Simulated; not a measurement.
# MnS, r2SCAN +U: a self-consistent calculation at fixed positions

Program: an electronic-structure code (development build), plane waves with its own PAW datasets. The cell is a known structure type with other elements put in, at an estimated volume. It was generated, and needn't be a real material.

## Input

Lengths are in Å, energies in eV and positions fractional. Keys for the starting density, mixing and convergence are left out.

```yaml
crystal:
  lattice:
    - [0.0, 2.67803881, 2.67803881]
    - [2.67803881, 0.0, 2.67803881]
    - [2.67803881, 2.67803881, 0.0]
  atoms:
    - { symbol: Mn, position: [0.0, 0.0, 0.0], spin: 5.0 }
    - { symbol: S, position: [0.5, 0.5, 0.5] }
kpoints:
  mp_grid: { grid: [6, 6, 6], shift: [0.0, 0.0, 0.0] }
magnetization:
  spin_polarized: true
scf:
  occupations: { method: gaussian, width: 0.0189 }
hamiltonian:
  pseudopotentials: { kind: paw }
  xc: r2scan
  hubbard:
    projectors: all-electron-ortho-atomic
    sites: [{ species: Mn, l: d, u_eff: 6.07 }]
basis:
  ecutwfc: 500
```

## Result

- Free energy: -4811.0982 eV per cell, -2405.5491 eV per atom (its zero depends on the PAW datasets)
- Energy extrapolated to zero smearing: -4811.0982 eV per cell
- Valence electrons: 21
- k-points at the start of the run: 16
- Spin: collinear
- Total spin moment of the cell: about 5.0 μB

Electrons near each atom are the smooth valence density's integral over a sphere (radii in Å: Mn 1.40, S 1.32). The spheres may overlap, only waves up to 11 Å⁻¹ are summed, and the values aren't ionic charges. The spin moments are the program's own, from other spheres that don't overlap.

| Atom | Electrons | Spin moment, μB |
|---|---|---|
| Mn 1 | 13.69 | 4.66 |
| S 2 | 5.45 | 0.04 |

Eigenvalues of the Hubbard occupation matrices (spin up; spin down):

- Mn 1 3d: 0.99 0.99 1.00 1.00 1.00; 0.01 0.01 0.01 0.06 0.06

Long-wave Fourier components of the smooth valence density, as its integral over the cell times exp(-iG·r), in electrons:

| h k l | d, Å | Re | Im |
|---|---|---|---|
| 0 0 1 | 3.092 | 7.59 | 0.00 |
| 0 1 0 | 3.092 | 7.59 | 0.00 |
| 1 0 0 | 3.092 | 7.59 | 0.00 |
| 1 1 1 | 3.092 | 7.59 | 0.00 |
| 0 1 1 | 2.678 | 11.7 | 0.00 |
| 1 0 1 | 2.678 | 11.7 | 0.00 |
| 1 1 0 | 2.678 | 11.7 | 0.00 |
| 1 1 2 | 1.894 | 7.75 | 0.00 |
| 1 2 1 | 1.894 | 7.75 | 0.00 |
| 1 -1 0 | 1.894 | 7.75 | 0.00 |
| 2 1 1 | 1.894 | 7.75 | 0.00 |
| 0 1 -1 | 1.894 | 7.75 | 0.00 |
| 1 0 -1 | 1.894 | 7.75 | 0.00 |
| 1 2 0 | 1.615 | 5.87 | 0.00 |

This state isn't known to be the ground state.
